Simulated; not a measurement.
# BaAg5, PBE: a self-consistent calculation at fixed positions

Program: an electronic-structure code (development build), plane waves with its own PAW datasets. The cell is strained, with displaced atoms. It was generated, and needn't be a real material.

## Input

Lengths are in Å, energies in eV and positions fractional. Keys for the starting density, mixing and convergence are left out.

```yaml
crystal:
  lattice:
    - [5.676188, 0.090763, 0.018658]
    - [-2.759491, 4.85511, -0.053702]
    - [0.014829, -0.040721, 4.595508]
  atoms:
    - { symbol: Ba, position: [0.026536, 0.004404, 0.028648] }
    - { symbol: Ag, position: [0.347221, 0.672306, 0.972982] }
    - { symbol: Ag, position: [0.685669, 0.314453, 0.051049] }
    - { symbol: Ag, position: [0.525067, 0.027972, 0.558418] }
    - { symbol: Ag, position: [0.504843, 0.481583, 0.527997] }
    - { symbol: Ag, position: [0.995665, 0.507519, 0.512179] }
kpoints:
  mp_grid: { grid: [4, 4, 4], shift: [0.5, 0.5, 0.5] }
magnetization:
  spin_polarized: false
scf:
  occupations: { method: fermi_dirac }
  lower_state_search: "off"
hamiltonian:
  pseudopotentials: { kind: paw }
  xc: pbe
basis:
  ecutwfc: 420
```

## Result

- Free energy: -43902.5141 eV per cell, -7317.0857 eV per atom (its zero depends on the PAW datasets)
- Energy extrapolated to zero smearing: -43902.4614 eV per cell
- Valence electrons: 105
- k-points at the start of the run: 32
- Spin: not polarised

Electrons near each atom are the smooth valence density's integral over a sphere (radii in Å: Ba 1.40, Ag 1.40). The spheres may overlap, only waves up to 11 Å⁻¹ are summed, and the values aren't ionic charges.

| Atom | Electrons |
|---|---|
| Ba 1 | 7.40 |
| Ag 2 | 18.16 |
| Ag 3 | 18.21 |
| Ag 4 | 18.23 |
| Ag 5 | 18.18 |
| Ag 6 | 18.16 |

Long-wave Fourier components of the smooth valence density, as the integral over the cell of the density times exp(-iG·r), in electrons:

| h k l | d, Å | Re | Im |
|---|---|---|---|
| 1 0 0 | 4.980 | -25.4 | 4.02 |
| 0 1 0 | 4.898 | -23.9 | -4.67 |
| 1 -1 0 | 4.843 | -28.4 | -2.01 |
| 0 0 1 | 4.595 | -9.52 | 6.24 |
| 1 0 -1 | 3.382 | -1.21 | 4.01 |
| 0 1 -1 | 3.382 | 12.0 | 1.72 |
| 1 0 1 | 3.372 | 8.50 | -9.12 |
| 1 -1 1 | 3.358 | -2.77 | 2.87 |
| 0 1 1 | 3.321 | 2.10 | 4.27 |
| 1 -1 -1 | 3.309 | 6.62 | 7.56 |
| 1 1 0 | 2.870 | 15.8 | 3.17 |
| 2 -1 0 | 2.837 | 14.2 | -7.59 |
| 1 -2 0 | 2.792 | 14.6 | -2.45 |
| 2 0 0 | 2.490 | 22.7 | -1.79 |

This state isn't known to be the ground state.
